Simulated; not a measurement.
# Al2La6, PBEsol: a self-consistent calculation at fixed positions

Program: an electronic-structure code (development build), plane waves with its own PAW datasets. The cell is a known structure type with other elements put in, at an estimated volume. It was generated, and needn't be a real material.

## Input

Lengths are in Å, energies in eV and positions fractional. Keys for the starting density, mixing and convergence are left out.

```yaml
crystal:
  lattice:
    - [7.165217, 0.0, 0.0]
    - [-3.582609, 6.205263, 0.0]
    - [0.0, 0.0, 5.545591]
  atoms:
    - { symbol: Al, position: [0.3333, 0.6667, 0.25] }
    - { symbol: Al, position: [0.6666, 0.3333, 0.75] }
    - { symbol: La, position: [0.8238, 0.6476, 0.25] }
    - { symbol: La, position: [0.1762, 0.8238, 0.75] }
    - { symbol: La, position: [0.3524, 0.1762, 0.25] }
    - { symbol: La, position: [0.1762, 0.3524, 0.75] }
    - { symbol: La, position: [0.8238, 0.1762, 0.25] }
    - { symbol: La, position: [0.6476, 0.8238, 0.75] }
kpoints:
  mp_grid: { grid: [3, 3, 3], shift: [0.0, 0.0, 0.0] }
magnetization:
  spin_polarized: false
scf:
  occupations: { method: fermi_dirac, width: 0.0357 }
  lower_state_search: "off"
hamiltonian:
  pseudopotentials: { kind: paw }
  xc: pbesol
basis:
  ecutwfc: 420
```

## Result

- Free energy: -38018.3165 eV per cell, -4752.2896 eV per atom (its zero depends on the PAW datasets)
- Energy extrapolated to zero smearing: -38018.2975 eV per cell
- Valence electrons: 72
- k-points at the start of the run: 8
- Spin: not polarised

Electrons near each atom are the smooth valence density's integral over a sphere (radii in Å: Al 1.40, La 1.40). The spheres may overlap, only waves up to 11 Å⁻¹ are summed, and the values aren't ionic charges.

| Atom | Electrons |
|---|---|
| Al 1 | 1.89 |
| Al 2 | 1.89 |
| La 3 | 8.30 |
| La 4 | 8.30 |
| La 5 | 8.30 |
| La 6 | 8.30 |
| La 7 | 8.30 |
| La 8 | 8.30 |

Long-wave Fourier components of the smooth valence density, as its integral over the cell times exp(-iG·r), in electrons:

| h k l | d, Å | Re | Im |
|---|---|---|---|
| 0 1 0 | 6.205 | 2.78 | 0.00 |
| 1 0 0 | 6.205 | 2.78 | 0.00 |
| 1 -1 0 | 6.205 | 2.78 | 0.00 |
| 0 1 1 | 4.135 | -9.93 | 0.00 |
| 0 1 -1 | 4.135 | 9.93 | 0.00 |
| 1 0 1 | 4.135 | 9.93 | 0.00 |
| 1 0 -1 | 4.135 | -9.93 | 0.00 |
| 1 -1 1 | 4.135 | -9.93 | 0.00 |
| 1 -1 -1 | 4.135 | 9.93 | 0.00 |
| 1 1 0 | 3.583 | -8.05 | 0.00 |
| 1 -2 0 | 3.583 | -8.05 | 0.00 |
| 2 -1 0 | 3.583 | -8.05 | 0.00 |
| 0 2 0 | 3.103 | -12.8 | 0.00 |
| 2 0 0 | 3.103 | -12.8 | 0.00 |

This state isn't known to be the ground state.
